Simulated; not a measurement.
# Lu4, PBE: a self-consistent calculation at fixed positions

Program: an electronic-structure code (development build), plane waves with its own PAW datasets. The cell is strained, with displaced atoms. It was generated, and needn't be a real material.

## Input

Lengths are in Å, energies in eV and positions fractional. Keys for the starting density, mixing and convergence are left out.

```yaml
crystal:
  lattice:
    - [5.287941, 3.034223, -0.069852]
    - [-1.792897, 3.086618, 0.035005]
    - [-0.083077, 0.016084, 5.765748]
  atoms:
    - { symbol: Lu, position: [0.178284, 0.500847, 0.240263] }
    - { symbol: Lu, position: [0.668634, 0.996356, 0.233663] }
    - { symbol: Lu, position: [0.326854, 0.003945, 0.748407] }
    - { symbol: Lu, position: [0.824046, 0.492021, 0.757232] }
kpoints:
  mp_grid: { grid: [3, 5, 3], shift: [0.5, 0.0, 0.5] }
magnetization:
  spin_polarized: false
scf:
  occupations: { method: fermi_dirac }
  lower_state_search: "off"
hamiltonian:
  pseudopotentials: { kind: paw }
  xc: pbe
basis:
  ecutwfc: 420
```

## Result

- Free energy: -58929.6794 eV per cell, -14732.4198 eV per atom (its zero depends on the PAW datasets)
- Energy extrapolated to zero smearing: -58929.5663 eV per cell
- Valence electrons: 100
- k-points at the start of the run: 23
- Spin: not polarised

Electrons near each atom are the smooth valence density's integral over a sphere (radii in Å: Lu 1.40). The spheres may overlap, only waves up to 11 Å⁻¹ are summed, and the values aren't ionic charges.

| Atom | Electrons |
|---|---|
| Lu 1 | 22.78 |
| Lu 2 | 22.79 |
| Lu 3 | 22.78 |
| Lu 4 | 22.78 |

Long-wave Fourier components of the smooth valence density, as its integral over the cell times exp(-iG·r), in electrons:

| h k l | d, Å | Re | Im |
|---|---|---|---|
| 1 0 0 | 6.095 | -1.56 | -0.45 |
| 0 0 1 | 5.764 | 4.43 | 0.13 |
| 1 0 -1 | 4.236 | 0.80 | 0.98 |
| 1 0 1 | 4.142 | -0.74 | 2.40 |
| 0 1 0 | 3.569 | 0.02 | -0.88 |
| 1 -1 0 | 3.087 | -32.1 | 0.24 |
| 1 1 0 | 3.073 | -31.8 | -0.45 |
| 0 1 1 | 3.061 | 1.53 | 0.11 |
| 2 0 0 | 3.048 | -39.8 | -0.23 |
| 0 1 -1 | 3.009 | -2.00 | -0.08 |
| 0 0 2 | 2.882 | -66.2 | -4.26 |
| 1 -1 -1 | 2.753 | -59.0 | 2.33 |
| 2 0 -1 | 2.720 | 50.6 | -1.28 |
| 1 1 1 | 2.718 | 55.5 | 2.54 |

This state isn't known to be the ground state.
